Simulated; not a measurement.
# SbP, a composed functional: a self-consistent calculation at fixed positions

Program: an electronic-structure code (development build), plane waves with its own PAW datasets. The cell is a known structure type with other elements put in, at an estimated volume. It was generated, and needn't be a real material.

## Input

Lengths are in Å, energies in eV and positions fractional. Keys for the starting density, mixing and convergence are left out.

```yaml
crystal:
  lattice:
    - [3.554409, 0.0, 0.0]
    - [0.0, 3.554409, 0.0]
    - [0.0, 0.0, 3.554409]
  atoms:
    - { symbol: Sb, position: [0.0, 0.0, 0.0] }
    - { symbol: P, position: [0.5, 0.5, 0.5] }
kpoints:
  mp_grid: { grid: [5, 5, 5], shift: [0.5, 0.5, 0.5] }
magnetization:
  spin_polarized: false
scf:
  occupations: { method: fermi_dirac }
  lower_state_search: "off"
hamiltonian:
  pseudopotentials: { kind: paw }
  xc: { exchange: r2scan, correlation: pbesol }
basis:
  ecutwfc: 500
```

## Result

- Free energy: -7268.6266 eV per cell, -3634.3133 eV per atom (its zero depends on the PAW datasets)
- Energy extrapolated to zero smearing: -7268.6145 eV per cell
- Valence electrons: 20
- k-points at the start of the run: 10
- Spin: not polarised

Electrons near each atom are the smooth valence density's integral over a sphere (radii in Å: Sb 1.40, P 1.39). The spheres may overlap, only waves up to 11 Å⁻¹ are summed, and the values aren't ionic charges.

| Atom | Electrons |
|---|---|
| Sb 1 | 12.81 |
| P 2 | 4.20 |

Long-wave Fourier components of the smooth valence density, as its integral over the cell times exp(-iG·r), in electrons:

| h k l | d, Å | Re | Im |
|---|---|---|---|
| 0 0 1 | 3.554 | 7.55 | 0.00 |
| 0 1 0 | 3.554 | 7.55 | 0.00 |
| 1 0 0 | 3.554 | 7.55 | 0.00 |
| 0 1 1 | 2.513 | 8.53 | 0.00 |
| 0 1 -1 | 2.513 | 8.53 | 0.00 |
| 1 0 1 | 2.513 | 8.53 | 0.00 |
| 1 0 -1 | 2.513 | 8.53 | 0.00 |
| 1 1 0 | 2.513 | 8.53 | 0.00 |
| 1 -1 0 | 2.513 | 8.53 | 0.00 |
| 1 1 1 | 2.052 | 5.74 | 0.00 |
| 1 1 -1 | 2.052 | 5.74 | 0.00 |
| 1 -1 1 | 2.052 | 5.74 | 0.00 |
| 1 -1 -1 | 2.052 | 5.74 | 0.00 |
| 0 0 2 | 1.777 | 5.00 | 0.00 |

This state isn't known to be the ground state.
